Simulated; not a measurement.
# ErH2, PBE: a self-consistent calculation at fixed positions

Program: an electronic-structure code (development build), plane waves with its own PAW datasets. The cell is a known structure type with other elements put in, then strained and with its atoms displaced. It was generated, and needn't be a real material.

## Input

Lengths are in Å, energies in eV and positions fractional. Keys for the starting density, mixing and convergence are left out.

```yaml
crystal:
  lattice:
    - [-1.954657, 1.954418, 2.389532]
    - [1.953843, -1.95861, 2.392286]
    - [1.946487, 1.95044, -2.392949]
  atoms:
    - { symbol: Er, position: [0.055094, 0.052925, 0.036324] }
    - { symbol: H, position: [0.752055, 0.177618, 0.532429] }
    - { symbol: H, position: [0.251848, 0.784193, 0.497085] }
kpoints:
  mp_grid: { grid: [6, 6, 6], shift: [0.0, 0.0, 0.0] }
magnetization:
  spin_polarized: false
scf:
  occupations: { method: tetrahedron }
  lower_state_search: "off"
hamiltonian:
  pseudopotentials: { kind: paw }
  xc: pbe
basis:
  ecutwfc: 420
```

## Result

- Free energy: -12118.8495 eV per cell, -4039.6165 eV per atom (its zero depends on the PAW datasets)
- Valence electrons: 24
- k-points at the start of the run: 112
- Spin: not polarised

Electrons near each atom are the smooth valence density's integral over a sphere (radii in Å: Er 1.40, H 0.66). The spheres may overlap, only waves up to 11 Å⁻¹ are summed, and the values aren't ionic charges.

| Atom | Electrons |
|---|---|
| Er 1 | 20.04 |
| H 2 | 0.69 |
| H 3 | 0.68 |

Long-wave Fourier components of the smooth valence density, as its integral over the cell times exp(-iG·r), in electrons:

| h k l | d, Å | Re | Im |
|---|---|---|---|
| 0 1 -1 | 3.027 | 13.9 | -1.65 |
| 1 0 -1 | 3.023 | 14.7 | -1.71 |
| 1 0 0 | 3.022 | 13.8 | -4.95 |
| 0 1 0 | 3.022 | 14.3 | -4.71 |
| 1 -1 0 | 2.765 | 12.4 | 0.00 |
| 0 0 1 | 2.754 | 11.9 | -2.98 |
| 1 1 -1 | 2.391 | 9.96 | -5.63 |
| 1 -1 1 | 1.952 | 10.5 | -2.60 |
| 1 -1 -1 | 1.950 | 10.7 | 2.10 |
| 0 2 -1 | 1.810 | 8.79 | -3.65 |
| 2 0 -1 | 1.808 | 8.92 | -4.02 |
| 1 1 -2 | 1.807 | 9.50 | -1.80 |
| 1 1 0 | 1.804 | 7.81 | -5.61 |
| 1 -2 1 | 1.643 | 8.24 | 0.56 |

This state isn't known to be the ground state.
